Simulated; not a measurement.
# P2K4Be, r2SCAN: a self-consistent calculation at fixed positions

Program: an electronic-structure code (development build), plane waves with its own PAW datasets. The cell is strained, with displaced atoms. It was generated, and needn't be a real material.

## Input

Lengths are in Å, energies in eV and positions fractional. Keys for the starting density, mixing and convergence are left out.

```yaml
crystal:
  lattice:
    - [5.549472, 0.05519, 0.024349]
    - [-2.72694, 4.804006, -0.031855]
    - [0.004639, -3.255133, 8.417308]
  atoms:
    - { symbol: P, position: [0.113682, 0.185084, 0.255028] }
    - { symbol: P, position: [0.956384, 0.876061, 0.77] }
    - { symbol: K, position: [0.36026, 0.756807, 0.117796] }
    - { symbol: K, position: [0.618917, 0.23135, 0.862743] }
    - { symbol: K, position: [0.191554, 0.428684, 0.615506] }
    - { symbol: K, position: [0.807621, 0.57399, 0.370427] }
    - { symbol: Be, position: [0.95768, 0.01254, 0.998018] }
kpoints:
  mp_grid: { grid: [4, 4, 2], shift: [0.0, 0.0, 0.5] }
magnetization:
  spin_polarized: false
scf:
  occupations: { method: fermi_dirac }
  lower_state_search: "off"
hamiltonian:
  pseudopotentials: { kind: paw }
  xc: r2scan
basis:
  ecutwfc: 500
```

## Result

- Free energy: -7784.6783 eV per cell, -1112.0969 eV per atom (its zero depends on the PAW datasets)
- Energy extrapolated to zero smearing: -7784.6782 eV per cell
- Valence electrons: 48
- k-points at the start of the run: 16
- Spin: not polarised

Electrons near each atom are the smooth valence density's integral over a sphere (radii in Å: P 1.39, K 1.40, Be 1.31). The spheres may overlap, only waves up to 11 Å⁻¹ are summed, and the values aren't ionic charges.

| Atom | Electrons |
|---|---|
| P 1 | 4.38 |
| P 2 | 4.50 |
| K 3 | 7.84 |
| K 4 | 7.85 |
| K 5 | 7.85 |
| K 6 | 7.84 |
| Be 7 | 2.00 |

Long-wave Fourier components of the smooth valence density, as the integral over the cell of the density times exp(-iG·r), in electrons:

| h k l | d, Å | Re | Im |
|---|---|---|---|
| 0 0 1 | 8.404 | 1.78 | 0.11 |
| 1 0 0 | 4.769 | 3.03 | -1.70 |
| 0 1 -1 | 4.752 | 3.02 | -0.84 |
| 1 -1 0 | 4.678 | -1.68 | -0.04 |
| 1 0 -1 | 4.524 | -6.81 | 0.22 |
| 0 1 0 | 4.498 | -5.89 | -0.67 |
| 1 -1 1 | 4.479 | -6.73 | -0.66 |
| 0 0 2 | 4.202 | -5.57 | 1.10 |
| 1 0 1 | 3.852 | -8.84 | -0.39 |
| 0 1 -2 | 3.849 | -9.03 | 0.53 |
| 1 -1 -1 | 3.783 | -5.93 | 0.21 |
| 1 0 -2 | 3.490 | 15.9 | -1.09 |
| 1 -1 2 | 3.486 | 15.3 | 3.21 |
| 0 1 1 | 3.474 | 16.5 | 2.23 |

This state isn't known to be the ground state.
